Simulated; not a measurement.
# Pd2BO3Rb2, a composed functional: a self-consistent calculation at fixed positions

Program: an electronic-structure code (development build), plane waves with its own PAW datasets. The cell is a crystal's, with a point defect. It was generated, and needn't be a real material.

## Input

Lengths are in Å, energies in eV and positions fractional. Keys for the starting density, mixing and convergence are left out.

```yaml
crystal:
  lattice:
    - [4.885274, -0.055606, -0.013602]
    - [2.512552, -6.155834, -0.001969]
    - [0.015452, 0.004366, -5.493517]
  atoms:
    - { symbol: Pd, position: [0.002274, 0.989173, 0.759692] }
    - { symbol: Pd, position: [0.002608, 0.998172, 0.261614] }
    - { symbol: B, position: [0.102467, 0.796861, 0.002389] }
    - { symbol: O, position: [0.890339, 0.201244, 0.488577] }
    - { symbol: O, position: [0.892871, 0.211527, 0.00218] }
    - { symbol: O, position: [0.10532, 0.785383, 0.492816] }
    - { symbol: Rb, position: [0.317977, 0.385685, 0.741324] }
    - { symbol: Rb, position: [0.682586, 0.620728, 0.247342] }
kpoints:
  mp_grid: { grid: [4, 3, 4], shift: [0.5, 0.0, 0.5] }
magnetization:
  spin_polarized: false
scf:
  occupations: { method: fermi_dirac, width: 0.029 }
  lower_state_search: "off"
hamiltonian:
  pseudopotentials: { kind: paw }
  xc: { exchange: rpw86, correlation: lyp }
total_charge: 1
basis:
  ecutwfc: 420
```

## Result

- Free energy: -22517.3363 eV per cell, -2814.6670 eV per atom (its zero depends on the PAW datasets)
- Energy extrapolated to zero smearing: -22517.3264 eV per cell
- Valence electrons: 74
- k-points at the start of the run: 24
- Spin: not polarised

Electrons near each atom are the smooth valence density's integral over a sphere (radii in Å: Pd 1.40, B 1.15, O 0.95, Rb 1.40). The spheres may overlap, only waves up to 11 Å⁻¹ are summed, and the values aren't ionic charges.

| Atom | Electrons |
|---|---|
| Pd 1 | 18.06 |
| Pd 2 | 18.48 |
| B 3 | 3.26 |
| O 4 | 5.74 |
| O 5 | 5.64 |
| O 6 | 5.72 |
| Rb 7 | 7.43 |
| Rb 8 | 7.44 |

Long-wave Fourier components of the smooth valence density, as its integral over the cell times exp(-iG·r), in electrons:

| h k l | d, Å | Re | Im |
|---|---|---|---|
| 0 1 0 | 6.127 | 26.2 | -1.57 |
| 0 0 1 | 5.493 | -3.67 | -0.79 |
| 1 1 0 | 4.573 | 39.7 | -0.73 |
| 1 0 0 | 4.502 | 37.9 | 1.74 |
| 0 1 -1 | 4.093 | -7.47 | -2.68 |
| 0 1 1 | 4.087 | 5.99 | -3.36 |
| 1 1 1 | 3.523 | -13.0 | -3.08 |
| 1 1 -1 | 3.507 | 7.63 | -2.44 |
| 1 0 1 | 3.492 | 6.67 | 1.81 |
| 1 0 -1 | 3.472 | -11.5 | 2.78 |
| 1 2 0 | 3.169 | 25.7 | -1.76 |
| 1 -1 0 | 3.099 | 25.2 | 1.56 |
| 0 2 0 | 3.063 | 11.0 | 0.18 |
| 1 2 1 | 2.748 | 3.15 | -2.10 |

This state isn't known to be the ground state.
